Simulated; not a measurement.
# Nd4Ge8Ni4, PBE: a self-consistent calculation at fixed positions

Program: an electronic-structure code (development build), plane waves with its own PAW datasets. The cell is a known structure type with other elements put in, then strained and with its atoms displaced. It was generated, and needn't be a real material.

## Input

Lengths are in Å, energies in eV and positions fractional. Keys for the starting density, mixing and convergence are left out.

```yaml
crystal:
  lattice:
    - [-0.01585, 8.69245, 0.048803]
    - [4.13511, -0.007735, 0.094475]
    - [1.878889, 4.296793, -7.83567]
  atoms:
    - { symbol: Nd, position: [0.69432, 0.203963, 0.596558] }
    - { symbol: Nd, position: [0.292126, 0.794835, 0.416758] }
    - { symbol: Nd, position: [0.257085, 0.014126, 0.002315] }
    - { symbol: Nd, position: [0.746596, 0.000641, 0.993873] }
    - { symbol: Ge, position: [0.362292, 0.20468, 0.603305] }
    - { symbol: Ge, position: [0.043276, 0.190917, 0.607701] }
    - { symbol: Ge, position: [0.646249, 0.797968, 0.39083] }
    - { symbol: Ge, position: [0.956439, 0.812799, 0.391715] }
    - { symbol: Ge, position: [0.928885, 0.428536, 0.154342] }
    - { symbol: Ge, position: [0.076001, 0.589804, 0.838257] }
    - { symbol: Ge, position: [0.568398, 0.576372, 0.84733] }
    - { symbol: Ge, position: [0.420343, 0.409294, 0.158454] }
    - { symbol: Ni, position: [0.600189, 0.340991, 0.299684] }
    - { symbol: Ni, position: [0.105659, 0.345031, 0.294064] }
    - { symbol: Ni, position: [0.399649, 0.651052, 0.70272] }
    - { symbol: Ni, position: [0.898142, 0.664444, 0.706362] }
kpoints:
  mp_grid: { grid: [3, 5, 3], shift: [0.5, 0.5, 0.0] }
magnetization:
  spin_polarized: false
scf:
  occupations: { method: fermi_dirac }
  lower_state_search: "off"
hamiltonian:
  pseudopotentials: { kind: paw }
  xc: pbe
basis:
  ecutwfc: 420
```

## Result

- Free energy: -87047.1940 eV per cell, -5440.4496 eV per atom (its zero depends on the PAW datasets)
- Energy extrapolated to zero smearing: -87046.0454 eV per cell
- Valence electrons: 240
- k-points at the start of the run: 23
- Spin: not polarised

Electrons near each atom are the smooth valence density's integral over a sphere (radii in Å: Nd 1.40, Ge 1.40, Ni 1.38). The spheres may overlap, only waves up to 11 Å⁻¹ are summed, and the values aren't ionic charges.

| Atom | Electrons |
|---|---|
| Nd 1 | 11.74 |
| Nd 2 | 11.74 |
| Nd 3 | 11.56 |
| Nd 4 | 11.54 |
| Ge 5 | 13.29 |
| Ge 6 | 13.21 |
| Ge 7 | 13.23 |
| Ge 8 | 13.16 |
| Ge 9 | 13.01 |
| Ge 10 | 13.05 |
| Ge 11 | 13.24 |
| Ge 12 | 13.21 |
| Ni 13 | 17.97 |
| Ni 14 | 17.95 |
| Ni 15 | 18.00 |
| Ni 16 | 17.95 |

Long-wave Fourier components of the smooth valence density, as its integral over the cell times exp(-iG·r), in electrons:

| h k l | d, Å | Re | Im |
|---|---|---|---|
| 0 0 1 | 7.901 | -27.9 | 0.91 |
| 1 0 0 | 7.653 | 0.08 | -1.38 |
| 1 0 1 | 7.579 | 2.47 | -0.31 |
| 1 0 -1 | 4.528 | -5.12 | 0.81 |
| 1 0 2 | 4.482 | -11.7 | -0.78 |
| 2 0 1 | 4.346 | -34.4 | 3.41 |
| 0 1 0 | 4.043 | -34.9 | -0.66 |
| 0 1 1 | 3.954 | -41.9 | -0.34 |
| 0 0 2 | 3.950 | -33.4 | 0.33 |
| 2 0 0 | 3.826 | 26.7 | -0.18 |
| 2 0 2 | 3.789 | 20.3 | -0.19 |
| 1 -1 0 | 3.738 | 10.5 | -1.77 |
| 1 1 1 | 3.726 | 2.97 | 2.26 |
| 1 1 0 | 3.432 | -5.72 | 4.93 |

This state isn't known to be the ground state.
